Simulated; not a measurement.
# TiMn3N, revPBE: a self-consistent calculation at fixed positions

Program: an electronic-structure code (development build), plane waves with its own PAW datasets. The cell is a known structure type with other elements put in, at an estimated volume. It was generated, and needn't be a real material.

## Input

Lengths are in Å, energies in eV and positions fractional. Keys for the starting density, mixing and convergence are left out.

```yaml
crystal:
  lattice:
    - [4.03300359, 0.0, 0.0]
    - [0.0, 4.03300359, 0.0]
    - [0.0, 0.0, 4.03300359]
  atoms:
    - { symbol: Ti, position: [0.0, 0.0, 0.0] }
    - { symbol: Mn, position: [0.0, 0.5, 0.5] }
    - { symbol: Mn, position: [0.5, 0.0, 0.5] }
    - { symbol: Mn, position: [0.5, 0.5, 0.0] }
    - { symbol: "N", position: [0.5, 0.5, 0.5] }
kpoints:
  mp_grid: { grid: [5, 5, 5], shift: [0.5, 0.5, 0.5] }
magnetization:
  spin_polarized: false
scf:
  occupations: { method: fermi_dirac }
  lower_state_search: "off"
hamiltonian:
  pseudopotentials: { kind: paw }
  xc: revpbe
basis:
  ecutwfc: 420
```

## Result

- Free energy: -14594.7484 eV per cell, -2918.9497 eV per atom (its zero depends on the PAW datasets)
- Energy extrapolated to zero smearing: -14594.6251 eV per cell
- Valence electrons: 62
- k-points at the start of the run: 10
- Spin: not polarised

Electrons near each atom are the smooth valence density's integral over a sphere (radii in Å: Ti 1.40, Mn 1.40, N 1.02). The spheres may overlap, only waves up to 11 Å⁻¹ are summed, and the values aren't ionic charges.

| Atom | Electrons |
|---|---|
| Ti 1 | 10.72 |
| Mn 2 | 14.72 |
| Mn 3 | 14.72 |
| Mn 4 | 14.72 |
| N 5 | 4.97 |

Long-wave Fourier components of the smooth valence density, as its integral over the cell times exp(-iG·r), in electrons:

| h k l | d, Å | Re | Im |
|---|---|---|---|
| 0 0 1 | 4.033 | -7.12 | 0.00 |
| 0 1 0 | 4.033 | -7.12 | 0.00 |
| 1 0 0 | 4.033 | -7.12 | 0.00 |
| 0 1 1 | 2.852 | -0.03 | 0.00 |
| 0 1 -1 | 2.852 | -0.03 | 0.00 |
| 1 0 1 | 2.852 | -0.03 | 0.00 |
| 1 0 -1 | 2.852 | -0.03 | 0.00 |
| 1 1 0 | 2.852 | -0.03 | 0.00 |
| 1 -1 0 | 2.852 | -0.03 | 0.00 |
| 1 1 1 | 2.329 | 28.9 | 0.00 |
| 1 1 -1 | 2.329 | 28.9 | 0.00 |
| 1 -1 1 | 2.329 | 28.9 | 0.00 |
| 1 -1 -1 | 2.329 | 28.9 | 0.00 |
| 0 0 2 | 2.017 | 29.5 | 0.00 |

This state isn't known to be the ground state.
